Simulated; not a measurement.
# BaSm2NiO5, r2SCAN: a self-consistent calculation at fixed positions

Program: an electronic-structure code (development build), plane waves with its own PAW datasets. The cell is a slab in vacuum. It was generated, and needn't be a real material.

## Input

Lengths are in Å, energies in eV and positions fractional. Keys for the starting density, mixing and convergence are left out.

```yaml
crystal:
  lattice:
    - [5.674929, 0.0, 0.0]
    - [-0.041734, 3.758271, 0.0]
    - [0.0, 0.0, 14.143954]
  atoms:
    - { symbol: Ba, position: [0.190425, 0.163725, 0.133974] }
    - { symbol: Sm, position: [0.217496, 0.689675, 0.369198] }
    - { symbol: Sm, position: [0.673559, 0.190647, 0.30279] }
    - { symbol: Ni, position: [0.67553, 0.703174, 0.137877] }
    - { symbol: O, position: [0.456512, 0.719213, 0.246427] }
    - { symbol: O, position: [0.933853, 0.668402, 0.257442] }
    - { symbol: O, position: [0.916751, 0.674111, 0.022885] }
    - { symbol: O, position: [0.445657, 0.688795, 0.030162] }
    - { symbol: O, position: [0.692568, 0.186326, 0.141467] }
kpoints:
  mp_grid: { grid: [3, 5, 1], shift: [0.5, 0.0, 0.0] }
magnetization:
  spin_polarized: false
scf:
  occupations: { method: fermi_dirac }
  lower_state_search: standard
hamiltonian:
  pseudopotentials: { kind: paw }
  xc: r2scan
basis:
  ecutwfc: 500
```

## Result

- Free energy: -31158.7297 eV per cell, -3462.0811 eV per atom (its zero depends on the PAW datasets)
- Energy extrapolated to zero smearing: -31158.4899 eV per cell
- Valence electrons: 90
- k-points at the start of the run: 8
- Spin: not polarised

Electrons near each atom are the smooth valence density's integral over a sphere (radii in Å: Ba 1.40, Sm 1.40, Ni 1.38, O 0.95). The spheres may overlap, only waves up to 11 Å⁻¹ are summed, and the values aren't ionic charges.

| Atom | Electrons |
|---|---|
| Ba 1 | 7.38 |
| Sm 2 | 13.87 |
| Sm 3 | 13.86 |
| Ni 4 | 18.17 |
| O 5 | 5.76 |
| O 6 | 5.67 |
| O 7 | 5.32 |
| O 8 | 5.38 |
| O 9 | 5.71 |

Long-wave Fourier components of the smooth valence density, as its integral over the cell times exp(-iG·r), in electrons:

| h k l | d, Å | Re | Im |
|---|---|---|---|
| 0 0 1 | 14.144 | 17.9 | -64.7 |
| 0 0 2 | 7.072 | -17.5 | -11.0 |
| 1 0 0 | 5.675 | -10.9 | 13.8 |
| 1 0 1 | 5.266 | 7.61 | 23.4 |
| 1 0 -1 | 5.266 | -17.4 | 4.66 |
| 0 0 3 | 4.715 | 6.20 | -9.30 |
| 1 0 2 | 4.426 | 23.2 | -2.75 |
| 1 0 -2 | 4.426 | -12.7 | -16.4 |
| 0 1 0 | 3.758 | -7.42 | 23.5 |
| 0 1 1 | 3.632 | 10.2 | 12.1 |
| 0 1 -1 | 3.632 | -15.2 | 5.61 |
| 1 0 3 | 3.626 | -1.28 | -10.9 |
| 1 0 -3 | 3.626 | 9.89 | -10.5 |
| 0 0 4 | 3.536 | -12.8 | -10.1 |

This state isn't known to be the ground state.
